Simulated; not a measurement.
# Cl2Ni2H2, PBE: a self-consistent calculation at fixed positions

Program: an electronic-structure code (development build), plane waves with its own PAW datasets. The cell is a known structure type with other elements put in, at an estimated volume. It was generated, and needn't be a real material.

## Input

Lengths are in Å, energies in eV and positions fractional. Keys for the starting density, mixing and convergence are left out.

```yaml
crystal:
  lattice:
    - [3.698369, 0.0, 0.0]
    - [0.0, 3.698369, 0.0]
    - [0.0, 0.0, 6.092125]
  atoms:
    - { symbol: Cl, position: [0.25, 0.25, 0.6526] }
    - { symbol: Cl, position: [0.75, 0.75, 0.3474] }
    - { symbol: Ni, position: [0.25, 0.25, 0.2091] }
    - { symbol: Ni, position: [0.75, 0.75, 0.7909] }
    - { symbol: H, position: [0.75, 0.25, 0.0] }
    - { symbol: H, position: [0.25, 0.75, 0.0] }
kpoints:
  mp_grid: { grid: [5, 5, 3], shift: [0.5, 0.5, 0.0] }
magnetization:
  spin_polarized: false
scf:
  occupations: { method: gaussian, width: 0.2483 }
  lower_state_search: "off"
hamiltonian:
  pseudopotentials: { kind: paw }
  xc: pbe
basis:
  ecutwfc: 420
```

## Result

- Free energy: -13866.8920 eV per cell, -2311.1487 eV per atom (its zero depends on the PAW datasets)
- Energy extrapolated to zero smearing: -13866.7674 eV per cell
- Valence electrons: 52
- k-points at the start of the run: 12
- Spin: not polarised

Electrons near each atom are the smooth valence density's integral over a sphere (radii in Å: Cl 1.28, Ni 1.38, H 0.66). The spheres may overlap, only waves up to 11 Å⁻¹ are summed, and the values aren't ionic charges.

| Atom | Electrons |
|---|---|
| Cl 1 | 6.12 |
| Cl 2 | 6.12 |
| Ni 3 | 16.92 |
| Ni 4 | 16.92 |
| H 5 | 0.50 |
| H 6 | 0.50 |

Long-wave Fourier components of the smooth valence density, as its integral over the cell times exp(-iG·r), in electrons:

| h k l | d, Å | Re | Im |
|---|---|---|---|
| 0 0 1 | 6.092 | 3.43 | 0.00 |
| 0 1 1 | 3.161 | -20.6 | 0.00 |
| 0 1 -1 | 3.161 | 20.6 | 0.00 |
| 1 0 1 | 3.161 | -20.6 | 0.00 |
| 1 0 -1 | 3.161 | 20.6 | 0.00 |
| 0 0 2 | 3.046 | -24.8 | 0.00 |
| 1 1 0 | 2.615 | -29.7 | 0.00 |
| 1 -1 0 | 2.615 | 29.7 | 0.00 |
| 1 1 1 | 2.403 | -2.45 | 0.00 |
| 1 1 -1 | 2.403 | -2.45 | 0.00 |
| 1 -1 1 | 2.403 | 2.45 | 0.00 |
| 1 -1 -1 | 2.403 | 2.45 | 0.00 |
| 0 1 2 | 2.351 | -15.8 | 0.00 |
| 0 1 -2 | 2.351 | 15.8 | 0.00 |

This state isn't known to be the ground state.
